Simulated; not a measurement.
# Rh2V2Sn8, PBE +U: a self-consistent calculation at fixed positions

Program: an electronic-structure code (development build), plane waves with its own PAW datasets. The cell is a known structure type with other elements put in, then strained and with its atoms displaced. It was generated, and needn't be a real material.

## Input

Lengths are in Å, energies in eV and positions fractional. Keys for the starting density, mixing and convergence are left out.

```yaml
crystal:
  lattice:
    - [-0.09957, 6.582256, 0.028024]
    - [6.410179, -0.09957, 0.080473]
    - [3.08604, 3.217223, -5.600284]
  atoms:
    - { symbol: Rh, position: [0.252495, 0.258747, 0.477789] }
    - { symbol: Rh, position: [0.761222, 0.730889, 0.529963] }
    - { symbol: V, position: [0.001191, 0.996746, 0.000168] }
    - { symbol: V, position: [0.522426, 0.486895, 0.997728] }
    - { symbol: Sn, position: [0.717502, 0.52662, 0.256331] }
    - { symbol: Sn, position: [0.517285, 0.012398, 0.276837] }
    - { symbol: Sn, position: [0.03278, 0.20478, 0.256723] }
    - { symbol: Sn, position: [0.211176, 0.731726, 0.243152] }
    - { symbol: Sn, position: [0.804396, 0.30521, 0.714428] }
    - { symbol: Sn, position: [0.981416, 0.811931, 0.718736] }
    - { symbol: Sn, position: [0.484142, 0.998184, 0.732648] }
    - { symbol: Sn, position: [0.261997, 0.489985, 0.727554] }
kpoints:
  mp_grid: { grid: [3, 3, 3], shift: [0.0, 0.5, 0.5] }
magnetization:
  spin_polarized: false
scf:
  occupations: { method: fermi_dirac, width: 0.1164 }
  lower_state_search: "off"
hamiltonian:
  pseudopotentials: { kind: paw }
  xc: pbe
  hubbard:
    projectors: all-electron-ortho-atomic
    sites: [{ species: V, l: d, u: 6.83, j: 0.57 }]
basis:
  ecutwfc: 420
```

## Result

- Free energy: -66813.2181 eV per cell, -5567.7682 eV per atom (its zero depends on the PAW datasets)
- Energy extrapolated to zero smearing: -66813.1301 eV per cell
- Valence electrons: 172
- k-points at the start of the run: 14
- Spin: not polarised

Electrons near each atom are the smooth valence density's integral over a sphere (radii in Å: Rh 1.40, V 1.40, Sn 1.40). The spheres may overlap, only waves up to 11 Å⁻¹ are summed, and the values aren't ionic charges.

| Atom | Electrons |
|---|---|
| Rh 1 | 16.44 |
| Rh 2 | 16.48 |
| V 3 | 12.11 |
| V 4 | 12.12 |
| Sn 5 | 12.34 |
| Sn 6 | 12.35 |
| Sn 7 | 12.40 |
| Sn 8 | 12.39 |
| Sn 9 | 12.44 |
| Sn 10 | 12.50 |
| Sn 11 | 12.34 |
| Sn 12 | 12.33 |

Eigenvalues of the Hubbard occupation matrices (for one spin):

- V 3 3d: 0.08 0.10 0.12 0.80 0.89
- V 4 3d: 0.07 0.07 0.08 0.84 0.89

Long-wave Fourier components of the smooth valence density, as its integral over the cell times exp(-iG·r), in electrons:

| h k l | d, Å | Re | Im |
|---|---|---|---|
| 1 0 0 | 5.709 | 4.26 | 0.01 |
| 1 0 1 | 5.664 | -6.02 | 2.06 |
| 0 0 1 | 5.653 | -16.9 | 0.35 |
| 0 1 0 | 5.635 | -0.03 | -0.13 |
| 0 1 1 | 5.515 | -1.37 | -0.79 |
| 1 -1 0 | 4.662 | 21.0 | -6.11 |
| 1 1 1 | 4.521 | 20.6 | -2.91 |
| 1 -1 1 | 3.618 | -3.68 | -1.55 |
| 1 -1 -1 | 3.576 | -1.46 | 1.04 |
| 1 1 0 | 3.573 | -4.45 | -2.45 |
| 1 1 2 | 3.490 | -1.30 | -1.79 |
| 2 0 1 | 3.290 | 14.9 | -5.60 |
| 0 1 -1 | 3.284 | 3.18 | 2.03 |
| 1 0 -1 | 3.283 | 3.55 | -1.99 |

This state isn't known to be the ground state.
